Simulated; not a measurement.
# Sb2Tm, r2SCAN: a self-consistent calculation at fixed positions

Program: an electronic-structure code (development build), plane waves with its own PAW datasets. The cell is a known structure type with other elements put in, at an estimated volume. It was generated, and needn't be a real material.

## Input

Lengths are in Å, energies in eV and positions fractional. Keys for the starting density, mixing and convergence are left out.

```yaml
crystal:
  lattice:
    - [1.68473246, 2.9179183, 0.0]
    - [1.68473246, -2.9179183, 0.0]
    - [0.0, 0.0, -7.90206698]
  atoms:
    - { symbol: Sb, position: [0.5, 0.0, 0.66] }
    - { symbol: Sb, position: [0.0, 0.5, 0.34] }
    - { symbol: Tm, position: [0.0, 0.0, 0.0] }
kpoints:
  mp_grid: { grid: [6, 6, 3], shift: [0.0, 0.0, 0.5] }
magnetization:
  spin_polarized: false
scf:
  occupations: { method: fermi_dirac }
  lower_state_search: standard
hamiltonian:
  pseudopotentials: { kind: paw }
  xc: r2scan
basis:
  ecutwfc: 500
```

## Result

- Free energy: -25920.4586 eV per cell, -8640.1529 eV per atom (its zero depends on the PAW datasets)
- Energy extrapolated to zero smearing: -25920.2978 eV per cell
- Valence electrons: 53
- k-points at the start of the run: 26
- Spin: not polarised

Electrons near each atom are the smooth valence density's integral over a sphere (radii in Å: Sb 1.40, Tm 1.40). The spheres may overlap, only waves up to 11 Å⁻¹ are summed, and the values aren't ionic charges.

| Atom | Electrons |
|---|---|
| Sb 1 | 13.06 |
| Sb 2 | 13.06 |
| Tm 3 | 20.94 |

Long-wave Fourier components of the smooth valence density, as its integral over the cell times exp(-iG·r), in electrons:

| h k l | d, Å | Re | Im |
|---|---|---|---|
| 0 0 1 | 7.902 | 6.80 | 0.00 |
| 0 0 2 | 3.951 | 8.84 | 0.00 |
| 0 1 0 | 2.918 | 15.5 | 0.00 |
| 1 0 0 | 2.918 | 15.5 | 0.00 |
| 1 -1 0 | 2.918 | -1.82 | 0.00 |
| 0 1 1 | 2.737 | 14.9 | 13.8 |
| 0 1 -1 | 2.737 | 14.9 | -13.8 |
| 1 0 1 | 2.737 | 14.9 | -13.8 |
| 1 0 -1 | 2.737 | 14.9 | 13.8 |
| 1 -1 1 | 2.737 | 23.6 | 0.00 |
| 1 -1 -1 | 2.737 | 23.6 | 0.00 |
| 0 0 3 | 2.634 | 30.1 | 0.00 |
| 0 1 2 | 2.347 | 13.4 | -12.6 |
| 0 1 -2 | 2.347 | 13.4 | 12.6 |

This state isn't known to be the ground state.
